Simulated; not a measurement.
# Co2SmAs2, PBE +U: a self-consistent calculation at fixed positions

Program: an electronic-structure code (development build), plane waves with its own PAW datasets. The cell is a known structure type with other elements put in, then strained and with its atoms displaced. It was generated, and needn't be a real material.

## Input

Lengths are in Å, energies in eV and positions fractional. Keys for the starting density, mixing and convergence are left out.

```yaml
crystal:
  lattice:
    - [-0.006775, 3.993141, -0.009879]
    - [3.974659, -0.006775, 0.008656]
    - [1.973558, 2.005035, -4.759482]
  atoms:
    - { symbol: Co, position: [0.736351, 0.220451, 0.489339] }
    - { symbol: Co, position: [0.254966, 0.735591, 0.519233] }
    - { symbol: Sm, position: [0.9931, 0.968874, 0.011166] }
    - { symbol: As, position: [0.33791, 0.383832, 0.269088] }
    - { symbol: As, position: [0.614161, 0.627325, 0.751661] }
kpoints:
  mp_grid: { grid: [5, 5, 4], shift: [0.5, 0.0, 0.0] }
magnetization:
  spin_polarized: true
scf:
  occupations: { method: fermi_dirac }
hamiltonian:
  pseudopotentials: { kind: paw }
  xc: pbe
  hubbard:
    projectors: all-electron-ortho-atomic
    sites: [{ species: Sm, l: f, u_eff: 4.61 }]
basis:
  ecutwfc: 420
```

## Result

- Free energy: -28210.9232 eV per cell, -5642.1846 eV per atom (its zero depends on the PAW datasets)
- Energy extrapolated to zero smearing: -28210.8577 eV per cell
- Valence electrons: 80
- k-points at the start of the run: 51
- Spin: collinear
- Total spin moment of the cell: about 7.0 μB

Electrons near each atom are the smooth valence density's integral over a sphere (radii in Å: Co 1.39, Sm 1.40, As 1.40). The spheres may overlap, only waves up to 11 Å⁻¹ are summed, and the values aren't ionic charges. The spin moments are the program's own, from other spheres that don't overlap.

| Atom | Electrons | Spin moment, μB |
|---|---|---|
| Co 1 | 17.20 | 0.62 |
| Co 2 | 17.20 | 0.63 |
| Sm 3 | 13.91 | 5.53 |
| As 4 | 14.70 | -0.01 |
| As 5 | 14.66 | -0.01 |

Eigenvalues of the Hubbard occupation matrices (spin up; spin down):

- Sm 3 4f: 0.01 0.63 0.98 0.99 0.99 0.99 0.99; 0.00 0.00 0.00 0.00 0.00 0.00 0.01

Long-wave Fourier components of the smooth valence density, as its integral over the cell times exp(-iG·r), in electrons:

| h k l | d, Å | Re | Im |
|---|---|---|---|
| 0 0 1 | 4.759 | -19.0 | 0.03 |
| 1 0 1 | 3.689 | -1.69 | -1.69 |
| 1 0 0 | 3.676 | -5.65 | -1.78 |
| 0 1 0 | 3.673 | -4.76 | 2.79 |
| 0 1 1 | 3.662 | -8.22 | 2.34 |
| 1 -1 0 | 2.822 | 2.59 | 5.06 |
| 1 1 1 | 2.812 | 3.52 | -0.98 |
| 1 0 2 | 2.490 | 14.3 | -0.28 |
| 0 1 -1 | 2.485 | 20.7 | 2.42 |
| 1 0 -1 | 2.478 | 19.8 | 3.75 |
| 0 1 2 | 2.474 | 26.0 | -1.45 |
| 1 -1 1 | 2.434 | 29.5 | -4.50 |
| 1 1 2 | 2.421 | 27.1 | 3.06 |
| 1 1 0 | 2.421 | 27.4 | 5.14 |

This state isn't known to be the ground state. An open f shell has many self-consistent states, and a run often ends in a higher one.
